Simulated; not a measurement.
# CoWO6Sr2, r2SCAN: a self-consistent calculation at fixed positions

Program: an electronic-structure code (development build), plane waves with its own PAW datasets. The cell is a known structure type with other elements put in, then strained and with its atoms displaced. It was generated, and needn't be a real material.

## Input

Lengths are in Å, energies in eV and positions fractional. Keys for the starting density, mixing and convergence are left out.

```yaml
crystal:
  lattice:
    - [-0.081751, 4.082597, 3.924386]
    - [3.843177, -0.006, 3.848635]
    - [3.920123, 4.083793, -0.082946]
  atoms:
    - { symbol: Co, position: [0.502594, 0.506388, 0.491952] }
    - { symbol: W, position: [0.000265, 0.991239, 0.997716] }
    - { symbol: O, position: [0.721725, 0.274077, 0.2791] }
    - { symbol: O, position: [0.267505, 0.727303, 0.281747] }
    - { symbol: O, position: [0.27267, 0.724419, 0.724848] }
    - { symbol: O, position: [0.720988, 0.282275, 0.721055] }
    - { symbol: O, position: [0.263673, 0.273647, 0.736146] }
    - { symbol: O, position: [0.73013, 0.720837, 0.279811] }
    - { symbol: Sr, position: [0.247614, 0.250968, 0.253114] }
    - { symbol: Sr, position: [0.73758, 0.751529, 0.762653] }
kpoints:
  mp_grid: { grid: [4, 4, 4], shift: [0.5, 0.5, 0.5] }
magnetization:
  spin_polarized: false
scf:
  occupations: { method: fermi_dirac }
  lower_state_search: "off"
hamiltonian:
  pseudopotentials: { kind: paw }
  xc: r2scan
basis:
  ecutwfc: 500
```

## Result

- Free energy: -26055.3276 eV per cell, -2605.5328 eV per atom (its zero depends on the PAW datasets)
- Energy extrapolated to zero smearing: -26055.2237 eV per cell
- Valence electrons: 87
- k-points at the start of the run: 32
- Spin: not polarised

Electrons near each atom are the smooth valence density's integral over a sphere (radii in Å: Co 1.39, W 1.40, O 0.95, Sr 1.40). The spheres may overlap, only waves up to 11 Å⁻¹ are summed, and the values aren't ionic charges.

| Atom | Electrons |
|---|---|
| Co 1 | 19.22 |
| W 2 | 12.07 |
| O 3 | 5.73 |
| O 4 | 5.70 |
| O 5 | 5.73 |
| O 6 | 5.69 |
| O 7 | 5.69 |
| O 8 | 5.75 |
| Sr 9 | 8.00 |
| Sr 10 | 8.00 |

Long-wave Fourier components of the smooth valence density, as the integral over the cell of the density times exp(-iG·r), in electrons:

| h k l | d, Å | Re | Im |
|---|---|---|---|
| 0 0 1 | 4.656 | -9.34 | -0.49 |
| 1 0 0 | 4.654 | -9.26 | 0.09 |
| 0 1 0 | 4.532 | -9.73 | 1.10 |
| 1 1 1 | 4.523 | -9.45 | 0.73 |
| 1 0 1 | 4.086 | 21.8 | 0.10 |
| 1 1 0 | 3.926 | 21.5 | -0.84 |
| 0 1 1 | 3.920 | 21.6 | 0.82 |
| 0 1 -1 | 2.833 | 19.5 | -0.71 |
| 1 0 -1 | 2.832 | 19.3 | -0.55 |
| 1 -1 0 | 2.831 | 19.4 | -0.28 |
| 2 1 1 | 2.828 | 19.2 | 0.39 |
| 1 1 2 | 2.827 | 19.5 | 0.16 |
| 1 2 1 | 2.720 | 18.5 | -0.33 |
| 1 0 2 | 2.455 | -4.45 | -0.61 |

This state isn't known to be the ground state. Spin polarisation was switched off, and a magnetic state may lie much lower.
